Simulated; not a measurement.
# La2Fe2As2O2, r2SCAN: a self-consistent calculation at fixed positions

Program: an electronic-structure code (development build), plane waves with its own PAW datasets. The cell is strained, with displaced atoms. It was generated, and needn't be a real material.

## Input

Lengths are in Å, energies in eV and positions fractional. Keys for the starting density, mixing and convergence are left out.

```yaml
crystal:
  lattice:
    - [4.065982, -0.041096, -0.001031]
    - [-0.041096, 4.017666, -0.04672]
    - [-0.002234, -0.101199, 8.961644]
  atoms:
    - { symbol: La, position: [0.235684, 0.251243, 0.140791] }
    - { symbol: La, position: [0.728368, 0.724668, 0.858327] }
    - { symbol: Fe, position: [0.761246, 0.263321, 0.509059] }
    - { symbol: Fe, position: [0.254466, 0.752683, 0.501987] }
    - { symbol: As, position: [0.248733, 0.239537, 0.646957] }
    - { symbol: As, position: [0.751711, 0.735878, 0.342929] }
    - { symbol: O, position: [0.718682, 0.248807, 0.001552] }
    - { symbol: O, position: [0.233377, 0.751542, 0.005005] }
kpoints:
  mp_grid: { grid: [5, 5, 2], shift: [0.0, 0.5, 0.5] }
magnetization:
  spin_polarized: false
scf:
  occupations: { method: fermi_dirac }
  lower_state_search: "off"
hamiltonian:
  pseudopotentials: { kind: paw }
  xc: r2scan
basis:
  ecutwfc: 500
```

## Result

- Free energy: -32376.3229 eV per cell, -4047.0404 eV per atom (its zero depends on the PAW datasets)
- Energy extrapolated to zero smearing: -32376.2511 eV per cell
- Valence electrons: 96
- k-points at the start of the run: 25
- Spin: not polarised

Electrons near each atom are the smooth valence density's integral over a sphere (radii in Å: La 1.40, Fe 1.40, As 1.40, O 0.95). The spheres may overlap, only waves up to 11 Å⁻¹ are summed, and the values aren't ionic charges.

| Atom | Electrons |
|---|---|
| La 1 | 8.26 |
| La 2 | 8.22 |
| Fe 3 | 15.72 |
| Fe 4 | 15.72 |
| As 5 | 14.38 |
| As 6 | 14.22 |
| O 7 | 5.74 |
| O 8 | 5.74 |

Long-wave Fourier components of the smooth valence density, as its integral over the cell times exp(-iG·r), in electrons:

| h k l | d, Å | Re | Im |
|---|---|---|---|
| 0 0 1 | 8.960 | -23.3 | 0.32 |
| 0 0 2 | 4.480 | 27.1 | -2.89 |
| 1 0 0 | 4.065 | 0.03 | -0.14 |
| 0 1 0 | 4.016 | -2.07 | -0.06 |
| 1 0 -1 | 3.703 | -10.8 | 1.48 |
| 1 0 1 | 3.701 | 8.26 | -0.43 |
| 0 1 -1 | 3.697 | -10.4 | -0.27 |
| 0 1 1 | 3.634 | 11.3 | 1.20 |
| 0 1 -2 | 3.025 | 27.4 | 0.82 |
| 1 0 -2 | 3.012 | 26.1 | -0.42 |
| 1 0 2 | 3.009 | -26.0 | -2.37 |
| 0 0 3 | 2.987 | -1.29 | 3.60 |
| 0 1 2 | 2.957 | -27.5 | -3.02 |
| 1 -1 0 | 2.887 | -4.14 | -2.65 |

This state isn't known to be the ground state.
